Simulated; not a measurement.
# CeAs2, PBE: a self-consistent calculation at fixed positions

Program: an electronic-structure code (development build), plane waves with its own PAW datasets. The cell is a known structure type with other elements put in, then strained and with its atoms displaced. It was generated, and needn't be a real material.

## Input

Lengths are in Å, energies in eV and positions fractional. Keys for the starting density, mixing and convergence are left out.

```yaml
crystal:
  lattice:
    - [0.165601, 3.173761, 3.457118]
    - [3.320896, 0.085272, 3.537447]
    - [3.372481, 3.305675, 0.033688]
  atoms:
    - { symbol: Ce, position: [0.009834, 0.972731, 0.980461] }
    - { symbol: As, position: [0.222074, 0.243345, 0.319829] }
    - { symbol: As, position: [0.721859, 0.775066, 0.742254] }
kpoints:
  mp_grid: { grid: [5, 5, 5], shift: [0.0, 0.0, 0.0] }
magnetization:
  spin_polarized: false
scf:
  occupations: { method: fermi_dirac }
  lower_state_search: "off"
hamiltonian:
  pseudopotentials: { kind: paw }
  xc: pbe
basis:
  ecutwfc: 420
```

## Result

- Free energy: -16289.1574 eV per cell, -5429.7191 eV per atom (its zero depends on the PAW datasets)
- Energy extrapolated to zero smearing: -16289.1075 eV per cell
- Valence electrons: 42
- k-points at the start of the run: 63
- Spin: not polarised

Electrons near each atom are the smooth valence density's integral over a sphere (radii in Å: Ce 1.40, As 1.40). The spheres may overlap, only waves up to 11 Å⁻¹ are summed, and the values aren't ionic charges.

| Atom | Electrons |
|---|---|
| Ce 1 | 9.58 |
| As 2 | 14.15 |
| As 3 | 14.12 |

Long-wave Fourier components of the smooth valence density, as its integral over the cell times exp(-iG·r), in electrons:

| h k l | d, Å | Re | Im |
|---|---|---|---|
| 1 1 1 | 3.931 | 9.81 | 1.31 |
| 0 0 1 | 3.882 | 0.98 | 1.95 |
| 0 1 0 | 3.785 | 8.53 | 0.98 |
| 1 0 0 | 3.670 | 6.05 | -0.43 |
| 1 1 0 | 3.479 | -16.0 | -1.98 |
| 0 1 1 | 3.257 | -15.3 | 6.87 |
| 1 0 1 | 3.191 | -15.3 | 0.72 |
| 1 2 1 | 2.420 | 19.6 | -1.14 |
| 0 1 -1 | 2.370 | 18.3 | 2.25 |
| 1 1 2 | 2.361 | 17.5 | -3.23 |
| 1 0 -1 | 2.337 | 17.4 | 5.33 |
| 2 1 1 | 2.333 | 18.9 | 2.08 |
| 1 -1 0 | 2.206 | 17.4 | 3.13 |
| 2 2 1 | 2.093 | 1.03 | 0.47 |

This state isn't known to be the ground state.
